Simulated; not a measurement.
# Sb2Tm2, r2SCAN: a self-consistent calculation at fixed positions

Program: an electronic-structure code (development build), plane waves with its own PAW datasets. The cell matches entry 1537608 of the Crystallography Open Database, at 1.040 times its volume per atom.

## Input

Lengths are in Å, energies in eV and positions fractional. Keys for the starting density, mixing and convergence are left out.

```yaml
crystal:
  lattice:
    - [3.13558015, 6.2711603, 3.13558015]
    - [3.13558015, 0.0, 3.13558015]
    - [-3.13558015, 0.0, 3.13558015]
  atoms:
    - { symbol: Sb, position: [0.0, 0.0, 0.0], spin: 0.0 }
    - { symbol: Sb, position: [0.5, 0.0, 0.5], spin: 0.0 }
    - { symbol: Tm, position: [0.0, 0.5, 0.5], spin: 2.0 }
    - { symbol: Tm, position: [0.5, 0.5, 0.0], spin: 2.0 }
kpoints:
  mp_grid: { grid: [3, 5, 4], shift: [0.0, 0.5, 0.5] }
magnetization:
  spin_polarized: true
scf:
  occupations: { method: fermi_dirac }
hamiltonian:
  pseudopotentials: { kind: paw }
  xc: r2scan
basis:
  ecutwfc: 500
```

## Result

- Free energy: -38848.9058 eV per cell, -9712.2264 eV per atom (its zero depends on the PAW datasets)
- Energy extrapolated to zero smearing: -38848.8342 eV per cell
- Valence electrons: 76
- k-points at the start of the run: 30 (the crystal's symmetry wasn't imposed)
- Spin: collinear
- Total spin moment of the cell: about 3.5 μB

Electrons near each atom are the smooth valence density's integral over a sphere (radii in Å: Sb 1.40, Tm 1.40). The spheres may overlap, only waves up to 11 Å⁻¹ are summed, and the values aren't ionic charges. The spin moments are the program's own, from other spheres that don't overlap.

| Atom | Electrons | Spin moment, μB |
|---|---|---|
| Sb 1 | 13.37 | 0.00 |
| Sb 2 | 13.37 | 0.00 |
| Tm 3 | 20.69 | 1.70 |
| Tm 4 | 20.69 | 1.70 |

Long-wave Fourier components of the smooth valence density, as its integral over the cell times exp(-iG·r), in electrons:

| h k l | d, Å | Re | Im |
|---|---|---|---|
| 0 1 0 | 3.621 | -13.8 | 0.00 |
| 1 0 1 | 3.621 | -13.8 | 0.00 |
| 1 0 -1 | 3.621 | -13.8 | 0.00 |
| 2 1 0 | 3.621 | -13.8 | 0.00 |
| 1 1 1 | 3.136 | 50.5 | 0.00 |
| 1 1 -1 | 3.136 | 50.5 | 0.00 |
| 2 0 0 | 3.136 | 50.5 | 0.00 |
| 0 0 2 | 2.217 | 38.5 | 0.00 |
| 1 -1 1 | 2.217 | 38.5 | 0.00 |
| 1 -1 -1 | 2.217 | 38.5 | 0.00 |
| 2 2 0 | 2.217 | 38.5 | 0.00 |
| 3 1 1 | 2.217 | 38.5 | 0.00 |
| 3 1 -1 | 2.217 | 38.5 | 0.00 |
| 0 1 2 | 1.891 | -11.2 | 0.00 |

This state isn't known to be the ground state. An open f shell has many self-consistent states, and a run often ends in a higher one.
